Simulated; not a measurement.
# Na2, a composed functional: a self-consistent calculation at fixed positions

Program: an electronic-structure code (development build), plane waves with its own PAW datasets. The system is an isolated atom, molecule or cluster in a periodic box.

## Input

Lengths are in Å, energies in eV and positions fractional. Keys for the starting density, mixing and convergence are left out.

```yaml
crystal:
  lattice:
    - [7.709731, 0.0, 0.0]
    - [0.0, 10.925834, 0.0]
    - [0.0, 0.0, 8.807034]
  atoms:
    - { symbol: Na, position: [0.505193124, 0.627372074, 0.439569268], spin: 1.0 }
    - { symbol: Na, position: [0.494806876, 0.372627926, 0.560430732], spin: 1.0 }
kpoints:
  mp_grid: { grid: [1, 1, 1], shift: [0, 0, 0] }
magnetization:
  spin_polarized: true
scf:
  occupations: { method: gaussian, width: 0.0137 }
hamiltonian:
  pseudopotentials: { kind: paw }
  xc: { exchange: pbe, correlation: pbe, exx: { coeff: 0.1 } }
basis:
  ecutwfc: 420
```

## Result

- Free energy: -2971.8491 eV per cell, -1485.9246 eV per atom (its zero depends on the PAW datasets)
- Valence electrons: 18
- k-points at the start of the run: 1
- Spin: collinear, with every site's spin moment under 0.01 μB

Electrons near each atom are the smooth valence density's integral over a sphere (radii in Å: Na 1.40). The spheres may overlap, only waves up to 11 Å⁻¹ are summed, and the values aren't ionic charges.

| Atom | Electrons |
|---|---|
| Na 1 | 8.19 |
| Na 2 | 8.19 |

Long-wave Fourier components of the smooth valence density, as its integral over the cell times exp(-iG·r), in electrons:

| h k l | d, Å | Re | Im |
|---|---|---|---|
| 0 1 0 | 10.926 | -12.3 | 0.00 |
| 0 0 1 | 8.807 | -15.7 | 0.00 |
| 1 0 0 | 7.710 | -16.6 | 0.00 |
| 0 1 1 | 6.857 | 15.0 | 0.00 |
| 0 1 -1 | 6.857 | 6.56 | 0.00 |
| 1 1 0 | 6.299 | 11.0 | 0.00 |
| 1 -1 0 | 6.299 | 11.7 | 0.00 |
| 1 0 1 | 5.801 | 15.0 | 0.00 |
| 1 0 -1 | 5.801 | 14.6 | 0.00 |
| 0 2 0 | 5.463 | -0.08 | 0.00 |
| 1 1 1 | 5.124 | -14.0 | 0.00 |
| 1 1 -1 | 5.124 | -5.64 | 0.00 |
| 1 -1 1 | 5.124 | -6.55 | 0.00 |
| 1 -1 -1 | 5.124 | -14.4 | 0.00 |

This state isn't known to be the ground state.
